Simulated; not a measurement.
# SbU, PBE: a self-consistent calculation at fixed positions

Program: an electronic-structure code (development build), plane waves with its own PAW datasets. The cell matches entry 1539254 of the Crystallography Open Database, at 1.000 times its volume per atom.

## Input

Lengths are in Å, energies in eV and positions fractional. Keys for the starting density, mixing and convergence are left out.

```yaml
crystal:
  lattice:
    - [0.0, 3.088545, 3.088545]
    - [3.088545, 0.0, 3.088545]
    - [3.088545, 3.088545, 0.0]
  atoms:
    - { symbol: Sb, position: [0.0, 0.0, 0.0] }
    - { symbol: U, position: [0.5, 0.5, 0.5] }
kpoints:
  mp_grid: { grid: [5, 5, 5], shift: [0.0, 0.0, 0.0] }
magnetization:
  spin_polarized: false
scf:
  occupations: { method: fermi_dirac }
  lower_state_search: "off"
hamiltonian:
  pseudopotentials: { kind: paw }
  xc: pbe
basis:
  ecutwfc: 420
```

## Result

- Free energy: -20575.0846 eV per cell, -10287.5423 eV per atom (its zero depends on the PAW datasets)
- Energy extrapolated to zero smearing: -20574.9035 eV per cell
- Valence electrons: 29
- k-points at the start of the run: 10
- Spin: not polarised

Electrons near each atom are the smooth valence density's integral over a sphere (radii in Å: Sb 1.40, U 1.40). The spheres may overlap, only waves up to 11 Å⁻¹ are summed, and the values aren't ionic charges.

| Atom | Electrons |
|---|---|
| Sb 1 | 13.36 |
| U 2 | 10.83 |

Long-wave Fourier components of the smooth valence density, as the integral over the cell of the density times exp(-iG·r), in electrons:

| h k l | d, Å | Re | Im |
|---|---|---|---|
| 1 1 1 | 3.566 | 3.20 | 0.00 |
| 0 0 1 | 3.566 | 3.20 | 0.00 |
| 0 1 0 | 3.566 | 3.20 | 0.00 |
| 1 0 0 | 3.566 | 3.20 | 0.00 |
| 0 1 1 | 3.088 | 14.7 | 0.00 |
| 1 0 1 | 3.088 | 14.7 | 0.00 |
| 1 1 0 | 3.088 | 14.7 | 0.00 |
| 1 1 2 | 2.184 | 9.24 | 0.00 |
| 1 2 1 | 2.184 | 9.24 | 0.00 |
| 1 -1 0 | 2.184 | 9.24 | 0.00 |
| 2 1 1 | 2.184 | 9.24 | 0.00 |
| 0 1 -1 | 2.184 | 9.24 | 0.00 |
| 1 0 -1 | 2.184 | 9.24 | 0.00 |
| 0 1 2 | 1.863 | 3.69 | 0.00 |

This state isn't known to be the ground state.
